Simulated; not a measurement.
# Se2YRb, a composed functional: a self-consistent calculation at fixed positions

Program: an electronic-structure code (development build), plane waves with its own PAW datasets. The cell is a known structure type with other elements put in, at an estimated volume, with no exact symmetry. It was generated, and needn't be a real material.

## Input

Lengths are in Å, energies in eV and positions fractional. Keys for the starting density, mixing and convergence are left out.

```yaml
crystal:
  lattice:
    - [2.09515968, 3.63045831, 0.00012221]
    - [-2.09383337, 3.62969298, -0.00203555]
    - [0.00353316, -2.42208464, 7.71145709]
  atoms:
    - { symbol: Se, position: [0.212519, 0.265831, 0.690239] }
    - { symbol: Se, position: [0.706614, 0.809172, 0.271654] }
    - { symbol: "Y", position: [0.51355, 0.463699, 0.52894] }
    - { symbol: Rb, position: [0.042437, 0.984468, 0.991832] }
kpoints:
  mp_grid: { grid: [5, 5, 3], shift: [0.5, 0.5, 0.5] }
magnetization:
  spin_polarized: false
scf:
  occupations: { method: fermi_dirac }
  lower_state_search: "off"
hamiltonian:
  pseudopotentials: { kind: paw }
  xc: { exchange: r2scan, correlation: pbesol }
basis:
  ecutwfc: 500
```

## Result

- Free energy: -18126.8303 eV per cell, -4531.7076 eV per atom (its zero depends on the PAW datasets)
- Energy extrapolated to zero smearing: -18126.8303 eV per cell
- Valence electrons: 52
- k-points at the start of the run: 38
- Spin: not polarised

Electrons near each atom are the smooth valence density's integral over a sphere (radii in Å: Se 1.40, Y 1.40, Rb 1.40). The spheres may overlap, only waves up to 11 Å⁻¹ are summed, and the values aren't ionic charges.

| Atom | Electrons |
|---|---|
| Se 1 | 15.34 |
| Se 2 | 15.10 |
| Y 3 | 8.81 |
| Rb 4 | 7.52 |

Long-wave Fourier components of the smooth valence density, as its integral over the cell times exp(-iG·r), in electrons:

| h k l | d, Å | Re | Im |
|---|---|---|---|
| 0 0 1 | 7.711 | -9.14 | 1.04 |
| 0 0 2 | 3.855 | -9.90 | -6.98 |
| 1 1 -1 | 3.587 | 2.49 | -3.42 |
| 1 0 0 | 3.585 | -1.66 | -0.95 |
| 0 1 0 | 3.583 | 2.28 | -1.73 |
| 1 1 0 | 3.463 | -13.0 | -0.36 |
| 0 1 -1 | 3.463 | -11.9 | 10.9 |
| 1 0 -1 | 3.462 | -12.2 | -4.07 |
| 1 1 -2 | 3.075 | 28.9 | -3.13 |
| 1 0 1 | 3.075 | 29.6 | 5.63 |
| 0 1 1 | 3.072 | 30.1 | -1.49 |
| 0 1 -2 | 2.856 | 6.77 | -6.39 |
| 1 1 1 | 2.855 | 6.65 | 0.76 |
| 1 0 -2 | 2.854 | 9.65 | -2.58 |

This state isn't known to be the ground state.
